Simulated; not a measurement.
# Zr2N2, PBEsol: a self-consistent calculation at fixed positions

Program: an electronic-structure code (development build), plane waves with its own PAW datasets. The cell is strained, with displaced atoms. It was generated, and needn't be a real material.

## Input

Lengths are in Å, energies in eV and positions fractional. Keys for the starting density, mixing and convergence are left out.

```yaml
crystal:
  lattice:
    - [-2.303537, 0.010974, 2.341343]
    - [2.235522, -0.009978, 2.273328]
    - [-0.020952, 4.619655, 0.000996]
  atoms:
    - { symbol: Zr, position: [0.975704, 0.031084, 0.980498] }
    - { symbol: Zr, position: [0.52734, 0.569408, 0.525454] }
    - { symbol: "N", position: [0.995953, 0.976511, 0.50353] }
    - { symbol: "N", position: [0.465898, 0.47375, 0.028148] }
kpoints:
  mp_grid: { grid: [6, 6, 4], shift: [0.5, 0.0, 0.0] }
magnetization:
  spin_polarized: false
scf:
  occupations: { method: fermi_dirac }
  lower_state_search: "off"
hamiltonian:
  pseudopotentials: { kind: paw }
  xc: pbesol
basis:
  ecutwfc: 420
```

## Result

- Free energy: -9020.9839 eV per cell, -2255.2460 eV per atom (its zero depends on the PAW datasets)
- Energy extrapolated to zero smearing: -9020.9621 eV per cell
- Valence electrons: 34
- k-points at the start of the run: 72
- Spin: not polarised

Electrons near each atom are the smooth valence density's integral over a sphere (radii in Å: Zr 1.40, N 1.02). The spheres may overlap, only waves up to 11 Å⁻¹ are summed, and the values aren't ionic charges.

| Atom | Electrons |
|---|---|
| Zr 1 | 10.43 |
| Zr 2 | 10.50 |
| N 3 | 5.02 |
| N 4 | 4.94 |

Long-wave Fourier components of the smooth valence density, as its integral over the cell times exp(-iG·r), in electrons:

| h k l | d, Å | Re | Im |
|---|---|---|---|
| 0 0 1 | 4.620 | -0.01 | 1.80 |
| 1 0 0 | 3.284 | 0.10 | 1.44 |
| 0 1 0 | 3.188 | 0.48 | 1.41 |
| 1 0 1 | 2.685 | 3.61 | -0.41 |
| 1 0 -1 | 2.668 | 4.31 | -1.25 |
| 0 1 -1 | 2.631 | 3.76 | -4.53 |
| 0 1 1 | 2.616 | 3.06 | -3.54 |
| 0 0 2 | 2.310 | 13.0 | -1.31 |
| 1 1 0 | 2.307 | 12.5 | -1.10 |
| 1 -1 0 | 2.269 | 12.7 | 2.21 |
| 1 1 1 | 2.064 | 0.89 | 2.68 |
| 1 1 -1 | 2.063 | -0.04 | 1.62 |
| 1 -1 1 | 2.044 | -0.38 | 1.18 |
| 1 -1 -1 | 2.029 | 0.12 | 0.08 |

This state isn't known to be the ground state.
